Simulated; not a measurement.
# Rh3NdB, r2SCAN +U: a self-consistent calculation at fixed positions

Program: an electronic-structure code (development build), plane waves with its own PAW datasets. The cell matches entry 1511263 of the Crystallography Open Database, at 1.023 times its volume per atom.

## Input

Lengths are in Å, energies in eV and positions fractional. Keys for the starting density, mixing and convergence are left out.

```yaml
crystal:
  lattice:
    - [4.24143048, 0.0, 0.0]
    - [0.0, 4.24143048, 0.0]
    - [0.0, 0.0, 4.24143048]
  atoms:
    - { symbol: Rh, position: [0.0, 0.5, 0.5] }
    - { symbol: Rh, position: [0.5, 0.0, 0.5] }
    - { symbol: Rh, position: [0.5, 0.5, 0.0] }
    - { symbol: Nd, position: [0.0, 0.0, 0.0] }
    - { symbol: B, position: [0.5, 0.5, 0.5] }
kpoints:
  mp_grid: { grid: [4, 4, 4], shift: [0.0, 0.0, 0.0] }
magnetization:
  spin_polarized: true
scf:
  occupations: { method: fermi_dirac }
hamiltonian:
  pseudopotentials: { kind: paw }
  xc: r2scan
  hubbard:
    projectors: all-electron-ortho-atomic
    sites: [{ species: Rh, l: d, u_eff: 3.68 }]
basis:
  ecutwfc: 500
```

## Result

- Free energy: -26744.1516 eV per cell, -5348.8303 eV per atom (its zero depends on the PAW datasets)
- Energy extrapolated to zero smearing: -26744.1300 eV per cell
- Valence electrons: 68
- k-points at the start of the run: 36 (the crystal's symmetry wasn't imposed)
- Spin: collinear
- Total spin moment of the cell: about -2.2 μB

Electrons near each atom are the smooth valence density's integral over a sphere (radii in Å: Rh 1.40, Nd 1.40, B 1.15). The spheres may overlap, only waves up to 11 Å⁻¹ are summed, and the values aren't ionic charges. The spin moments are the program's own, from other spheres that don't overlap.

| Atom | Electrons | Spin moment, μB |
|---|---|---|
| Rh 1 | 16.53 | 0.39 |
| Rh 2 | 16.53 | 0.39 |
| Rh 3 | 16.53 | 0.39 |
| Nd 4 | 11.54 | -3.12 |
| B 5 | 3.23 | -0.08 |

Long-wave Fourier components of the smooth valence density, as its integral over the cell times exp(-iG·r), in electrons:

| h k l | d, Å | Re | Im |
|---|---|---|---|
| 0 0 1 | 4.241 | -6.21 | 0.00 |
| 0 1 0 | 4.241 | -6.21 | 0.00 |
| 1 0 0 | 4.241 | -6.21 | 0.00 |
| 0 1 1 | 2.999 | -3.01 | 0.00 |
| 0 1 -1 | 2.999 | -3.01 | 0.00 |
| 1 0 1 | 2.999 | -3.01 | 0.00 |
| 1 0 -1 | 2.999 | -3.01 | 0.00 |
| 1 1 0 | 2.999 | -3.01 | 0.00 |
| 1 -1 0 | 2.999 | -3.01 | 0.00 |
| 1 1 1 | 2.449 | 30.3 | 0.00 |
| 1 1 -1 | 2.449 | 30.3 | 0.00 |
| 1 -1 1 | 2.449 | 30.3 | 0.00 |
| 1 -1 -1 | 2.449 | 30.3 | 0.00 |
| 0 0 2 | 2.121 | 26.1 | 0.00 |

This state isn't known to be the ground state. An open f shell has many self-consistent states, and a run often ends in a higher one.
